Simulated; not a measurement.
# ClBe2O2H4, PBE: a self-consistent calculation at fixed positions

Program: an electronic-structure code (development build), plane waves with its own PAW datasets. The cell is a known structure type with other elements put in, then strained and with its atoms displaced. It was generated, and needn't be a real material.

## Input

Lengths are in Å, energies in eV and positions fractional. Keys for the starting density, mixing and convergence are left out.

```yaml
crystal:
  lattice:
    - [3.394072, 3.895721, 0.104187]
    - [3.248093, -3.769564, 0.039257]
    - [0.440871, -0.017669, -3.143278]
  atoms:
    - { symbol: Cl, position: [0.985102, 0.998561, 0.003403] }
    - { symbol: Be, position: [0.244338, 0.247938, 0.415555] }
    - { symbol: Be, position: [0.753415, 0.768104, 0.572115] }
    - { symbol: O, position: [0.232378, 0.759685, 0.012513] }
    - { symbol: O, position: [0.770318, 0.235218, 0.00572] }
    - { symbol: H, position: [0.391878, 0.781351, 0.866006] }
    - { symbol: H, position: [0.211621, 0.601665, 0.159643] }
    - { symbol: H, position: [0.609933, 0.23502, 0.145675] }
    - { symbol: H, position: [0.764061, 0.378033, 0.849532] }
kpoints:
  mp_grid: { grid: [4, 4, 6], shift: [0.0, 0.5, 0.5] }
magnetization:
  spin_polarized: false
scf:
  occupations: { method: fermi_dirac }
  lower_state_search: "off"
hamiltonian:
  pseudopotentials: { kind: paw }
  xc: pbe
basis:
  ecutwfc: 420
```

## Result

- Free energy: -2449.8804 eV per cell, -272.2089 eV per atom (its zero depends on the PAW datasets)
- Energy extrapolated to zero smearing: -2449.8461 eV per cell
- Valence electrons: 27
- k-points at the start of the run: 48
- Spin: not polarised

Electrons near each atom are the smooth valence density's integral over a sphere (radii in Å: Cl 1.28, Be 1.31, O 0.95, H 0.66). The spheres may overlap, only waves up to 11 Å⁻¹ are summed, and the values aren't ionic charges.

| Atom | Electrons |
|---|---|
| Cl 1 | 6.82 |
| Be 2 | 1.59 |
| Be 3 | 1.70 |
| O 4 | 6.21 |
| O 5 | 6.30 |
| H 6 | 1.23 |
| H 7 | 1.37 |
| H 8 | 1.21 |
| H 9 | 1.48 |

Long-wave Fourier components of the smooth valence density, as its integral over the cell times exp(-iG·r), in electrons:

| h k l | d, Å | Re | Im |
|---|---|---|---|
| 1 0 0 | 5.099 | 5.55 | 0.49 |
| 0 1 0 | 4.902 | 5.10 | 0.01 |
| 1 -1 0 | 3.830 | -5.50 | 0.64 |
| 1 1 0 | 3.297 | 13.0 | 0.55 |
| 0 0 1 | 3.152 | 13.0 | -0.67 |
| 1 0 1 | 2.783 | 2.69 | 0.09 |
| 0 1 1 | 2.777 | 2.82 | 0.00 |
| 1 0 -1 | 2.589 | 4.03 | 0.39 |
| 2 0 0 | 2.549 | -6.36 | 0.45 |
| 0 1 -1 | 2.540 | 3.19 | 0.02 |
| 1 -1 -1 | 2.453 | -6.26 | -0.07 |
| 0 2 0 | 2.451 | -6.33 | -0.01 |
| 1 1 1 | 2.425 | 11.8 | -0.17 |
| 1 -1 1 | 2.415 | -6.22 | 0.70 |

This state isn't known to be the ground state.
